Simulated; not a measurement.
# NiN2C2S2, r2SCAN with spin-orbit coupling: a self-consistent calculation at fixed positions

Program: an electronic-structure code (development build), plane waves with its own PAW datasets. The cell is a known structure type with other elements put in, at an estimated volume. It was generated, and needn't be a real material.

## Input

Lengths are in Å, energies in eV and positions fractional. Keys for the starting density, mixing and convergence are left out.

```yaml
crystal:
  lattice:
    - [0.0, 3.834469, 0.0]
    - [5.351605, -1.917235, 0.0]
    - [1.625333, 0.0, -5.921738]
  atoms:
    - { symbol: Ni, position: [0.0, 0.0, 0.0], spin: 2, spin_axis: [-0.74412, -0.36869, 0.55709] }
    - { symbol: "N", position: [0.8555, 0.711, 0.8277] }
    - { symbol: "N", position: [0.1445, 0.289, 0.1723] }
    - { symbol: C, position: [0.7535, 0.507, 0.7722] }
    - { symbol: C, position: [0.2465, 0.493, 0.2278] }
    - { symbol: S, position: [0.6257, 0.2514, 0.7279] }
    - { symbol: S, position: [0.3743, 0.7486, 0.2721] }
kpoints:
  mp_grid: { grid: [5, 4, 3], shift: [0.0, 0.0, 0.5] }
magnetization:
  noncollinear: true
  spin_orbit: true
scf:
  occupations: { method: fermi_dirac }
hamiltonian:
  pseudopotentials: { kind: paw_fr }
  xc: r2scan
basis:
  ecutwfc: 500
```

## Result

- Free energy: -8924.8190 eV per cell, -1274.9741 eV per atom (its zero depends on the PAW datasets)
- Energy extrapolated to zero smearing: -8924.8186 eV per cell
- Valence electrons: 48
- k-points at the start of the run: 31
- Spin: spinor wavefunctions
- Total spin moment of the cell: about (-1.5, -0.7, 1.1) μB

Electrons near each atom are the smooth valence density's integral over a sphere (radii in Å: Ni 1.38, N 1.02, C 1.06, S 1.32). The spheres may overlap, only waves up to 11 Å⁻¹ are summed, and the values aren't ionic charges. The spin moments are the program's own, under a smooth weight round each atom that overlaps its neighbours', so an atom can show some of a neighbour's spin and they needn't add up to the total.

| Atom | Electrons | Spin moment (x, y, z), μB |
|---|---|---|
| Ni 1 | 17.07 | -1.11, -0.55, 0.83 |
| N 2 | 5.20 | -0.12, -0.06, 0.09 |
| N 3 | 5.20 | -0.12, -0.06, 0.09 |
| C 4 | 4.97 | -0.03, -0.02, 0.03 |
| C 5 | 4.97 | -0.03, -0.02, 0.03 |
| S 6 | 6.03 | -0.06, -0.03, 0.05 |
| S 7 | 6.03 | -0.06, -0.03, 0.05 |

Long-wave Fourier components of the smooth valence density, as its integral over the cell times exp(-iG·r), in electrons:

| h k l | d, Å | Re | Im |
|---|---|---|---|
| 0 0 1 | 5.922 | 20.3 | 0.00 |
| 0 1 0 | 5.161 | 7.34 | 0.00 |
| 0 1 1 | 4.529 | 14.3 | 0.00 |
| 1 -1 0 | 3.594 | 14.6 | 0.00 |
| 1 0 0 | 3.594 | 14.6 | 0.00 |
| 0 1 -1 | 3.463 | 13.0 | 0.00 |
| 1 -1 -1 | 3.207 | 2.75 | 0.00 |
| 1 0 1 | 3.207 | 2.75 | 0.00 |
| 0 0 2 | 2.961 | 0.63 | 0.00 |
| 1 -1 1 | 2.954 | 28.2 | 0.00 |
| 1 0 -1 | 2.954 | 28.2 | 0.00 |
| 0 1 2 | 2.924 | 11.7 | 0.00 |
| 0 2 1 | 2.635 | 13.9 | 0.00 |
| 0 2 0 | 2.580 | 6.92 | 0.00 |

This state isn't known to be the ground state.
